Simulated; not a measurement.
# Pr2Ir4, a composed functional: a self-consistent calculation at fixed positions

Program: an electronic-structure code (development build), plane waves with its own PAW datasets. The cell is a slab in vacuum. It was generated, and needn't be a real material.

## Input

Lengths are in Å, energies in eV and positions fractional. Keys for the starting density, mixing and convergence are left out.

```yaml
crystal:
  lattice:
    - [5.532989, 0.0, 0.0]
    - [3.121096, -4.682127, 0.0]
    - [0.0, 0.0, 11.494267]
  atoms:
    - { symbol: Pr, position: [0.113197, 0.046493, 0.082792], spin: 2.0 }
    - { symbol: Pr, position: [0.354941, 0.410972, 0.166999], spin: 2.0 }
    - { symbol: Ir, position: [0.985999, 0.81611, 0.30852], spin: 1.0 }
    - { symbol: Ir, position: [0.861681, 0.409132, 0.32002], spin: 1.0 }
    - { symbol: Ir, position: [0.709722, 0.732735, 0.153589], spin: 1.0 }
    - { symbol: Ir, position: [0.382821, 0.953429, 0.329797], spin: 1.0 }
kpoints:
  mp_grid: { grid: [4, 4, 1], shift: [0.0, 0.5, 0.0] }
magnetization:
  spin_polarized: true
scf:
  occupations: { method: fermi_dirac, width: 0.0354 }
hamiltonian:
  pseudopotentials: { kind: paw }
  xc: { exchange: { rpw86: 0.14, b88: 0.86 }, correlation: pbesol }
basis:
  ecutwfc: 420
```

## Result

- Free energy: -61930.9073 eV per cell, -10321.8179 eV per atom (its zero depends on the PAW datasets)
- Energy extrapolated to zero smearing: -61930.8757 eV per cell
- Valence electrons: 94
- k-points at the start of the run: 8
- Spin: collinear
- Total spin moment of the cell: about 4.0 μB

Electrons near each atom are the smooth valence density's integral over a sphere (radii in Å: Pr 1.40, Ir 1.40). The spheres may overlap, only waves up to 11 Å⁻¹ are summed, and the values aren't ionic charges. The spin moments are the program's own, from other spheres that don't overlap.

| Atom | Electrons | Spin moment, μB |
|---|---|---|
| Pr 1 | 10.55 | 2.18 |
| Pr 2 | 10.63 | 1.85 |
| Ir 3 | 15.91 | -0.15 |
| Ir 4 | 15.91 | -0.09 |
| Ir 5 | 16.13 | -0.18 |
| Ir 6 | 15.88 | -0.06 |

Long-wave Fourier components of the smooth valence density, as the integral over the cell of the density times exp(-iG·r), in electrons:

| h k l | d, Å | Re | Im |
|---|---|---|---|
| 0 0 1 | 11.494 | 5.04 | -74.4 |
| 0 0 2 | 5.747 | -33.1 | 2.02 |
| 1 1 0 | 4.919 | -11.7 | -15.9 |
| 0 1 0 | 4.682 | 6.37 | 15.3 |
| 1 0 0 | 4.604 | 9.90 | 2.87 |
| 1 1 1 | 4.522 | -10.5 | 12.4 |
| 1 1 -1 | 4.522 | 9.88 | -8.94 |
| 0 1 1 | 4.336 | 13.0 | -2.45 |
| 0 1 -1 | 4.336 | -14.2 | 2.81 |
| 1 0 1 | 4.274 | 1.63 | -8.31 |
| 1 0 -1 | 4.274 | -6.66 | 6.24 |
| 0 0 3 | 3.831 | 15.0 | -1.11 |
| 1 1 2 | 3.737 | 13.8 | 1.91 |
| 1 1 -2 | 3.737 | -0.14 | -3.25 |

This state isn't known to be the ground state. An open f shell has many self-consistent states, and a run often ends in a higher one.
